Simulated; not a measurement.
# Tl2Ga2, PBE: a self-consistent calculation at fixed positions

Program: an electronic-structure code (development build), plane waves with its own PAW datasets. The cell is a known structure type with other elements put in, at an estimated volume. It was generated, and needn't be a real material.

## Input

Lengths are in Å, energies in eV and positions fractional. Keys for the starting density, mixing and convergence are left out.

```yaml
crystal:
  lattice:
    - [4.886023, 0.0, 0.0]
    - [0.0, 4.886023, 0.0]
    - [0.0, 0.0, 4.181602]
  atoms:
    - { symbol: Tl, position: [0.5, 0.5, 0.0] }
    - { symbol: Ga, position: [0.0, 0.5, 0.5] }
    - { symbol: Ga, position: [0.5, 0.0, 0.5] }
    - { symbol: Tl, position: [0.0, 0.0, 0.0] }
kpoints:
  mp_grid: { grid: [4, 4, 4], shift: [0.5, 0.5, 0.0] }
magnetization:
  spin_polarized: false
scf:
  occupations: { method: fermi_dirac, width: 0.0132 }
  lower_state_search: "off"
hamiltonian:
  pseudopotentials: { kind: paw }
  xc: pbe
basis:
  ecutwfc: 420
```

## Result

- Free energy: -30454.0728 eV per cell, -7613.5182 eV per atom (its zero depends on the PAW datasets)
- Energy extrapolated to zero smearing: -30454.0716 eV per cell
- Valence electrons: 52
- k-points at the start of the run: 9
- Spin: not polarised

Electrons near each atom are the smooth valence density's integral over a sphere (radii in Å: Tl 1.40, Ga 1.40). The spheres may overlap, only waves up to 11 Å⁻¹ are summed, and the values aren't ionic charges.

| Atom | Electrons |
|---|---|
| Tl 1 | 11.28 |
| Ga 2 | 11.66 |
| Ga 3 | 11.66 |
| Tl 4 | 11.28 |

Long-wave Fourier components of the smooth valence density, as its integral over the cell times exp(-iG·r), in electrons:

| h k l | d, Å | Re | Im |
|---|---|---|---|
| 0 0 1 | 4.182 | -2.74 | 0.00 |
| 1 1 0 | 3.455 | -3.57 | 0.00 |
| 1 -1 0 | 3.455 | -3.57 | 0.00 |
| 1 1 1 | 2.663 | 28.8 | 0.00 |
| 1 1 -1 | 2.663 | 28.8 | 0.00 |
| 1 -1 1 | 2.663 | 28.8 | 0.00 |
| 1 -1 -1 | 2.663 | 28.8 | 0.00 |
| 0 2 0 | 2.443 | 26.6 | 0.00 |
| 2 0 0 | 2.443 | 26.6 | 0.00 |
| 0 2 1 | 2.109 | -6.05 | 0.00 |
| 0 2 -1 | 2.109 | -6.05 | 0.00 |
| 2 0 1 | 2.109 | -6.05 | 0.00 |
| 2 0 -1 | 2.109 | -6.05 | 0.00 |
| 0 0 2 | 2.091 | 22.6 | 0.00 |

This state isn't known to be the ground state.
